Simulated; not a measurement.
# F6CaPb, RPBE: a self-consistent calculation at fixed positions

Program: an electronic-structure code (development build), plane waves with its own PAW datasets. The cell is strained, with displaced atoms. It was generated, and needn't be a real material.

## Input

Lengths are in Å, energies in eV and positions fractional. Keys for the starting density, mixing and convergence are left out.

```yaml
crystal:
  lattice:
    - [-0.022726, 4.207064, 4.34303]
    - [4.334463, 0.10508, 4.215224]
    - [4.522814, 4.26761, -0.083272]
  atoms:
    - { symbol: F, position: [0.754806, 0.242588, 0.240718] }
    - { symbol: F, position: [0.234128, 0.781898, 0.253845] }
    - { symbol: F, position: [0.220991, 0.802899, 0.759054] }
    - { symbol: F, position: [0.753616, 0.262252, 0.738066] }
    - { symbol: F, position: [0.197168, 0.281368, 0.745027] }
    - { symbol: F, position: [0.744401, 0.736533, 0.235635] }
    - { symbol: Ca, position: [0.471474, 0.503999, 0.517469] }
    - { symbol: Pb, position: [0.022048, 0.97084, 0.9953] }
kpoints:
  mp_grid: { grid: [4, 4, 4], shift: [0.5, 0.5, 0.5] }
magnetization:
  spin_polarized: false
scf:
  occupations: { method: fermi_dirac, width: 0.1065 }
  lower_state_search: "off"
hamiltonian:
  pseudopotentials: { kind: paw }
  xc: rpbe
basis:
  ecutwfc: 420
```

## Result

- Free energy: -18609.0117 eV per cell, -2326.1265 eV per atom (its zero depends on the PAW datasets)
- Energy extrapolated to zero smearing: -18609.0117 eV per cell
- Valence electrons: 66
- k-points at the start of the run: 32
- Spin: not polarised

Electrons near each atom are the smooth valence density's integral over a sphere (radii in Å: F 0.96, Ca 1.40, Pb 1.40). The spheres may overlap, only waves up to 11 Å⁻¹ are summed, and the values aren't ionic charges.

| Atom | Electrons |
|---|---|
| F 1 | 6.64 |
| F 2 | 6.75 |
| F 3 | 6.82 |
| F 4 | 6.71 |
| F 5 | 6.72 |
| F 6 | 6.68 |
| Ca 7 | 8.68 |
| Pb 8 | 12.34 |

Long-wave Fourier components of the smooth valence density, as its integral over the cell times exp(-iG·r), in electrons:

| h k l | d, Å | Re | Im |
|---|---|---|---|
| 0 0 1 | 5.100 | 3.38 | 1.08 |
| 1 0 0 | 5.008 | 6.95 | -2.08 |
| 1 1 1 | 4.980 | 3.68 | 0.26 |
| 0 1 0 | 4.819 | 3.97 | 1.52 |
| 0 1 1 | 4.434 | 29.6 | 1.43 |
| 1 1 0 | 4.317 | 29.1 | -2.21 |
| 1 0 1 | 4.182 | 28.3 | 2.65 |
| 1 0 -1 | 3.171 | 2.28 | -1.65 |
| 1 1 2 | 3.103 | 2.06 | 4.42 |
| 2 1 1 | 3.022 | 2.63 | -2.70 |
| 1 2 1 | 3.021 | 2.56 | 0.43 |
| 0 1 -1 | 2.986 | 1.88 | 3.17 |
| 1 -1 0 | 2.985 | 1.74 | -2.89 |
| 0 1 2 | 2.716 | -1.26 | 3.61 |

This state isn't known to be the ground state.
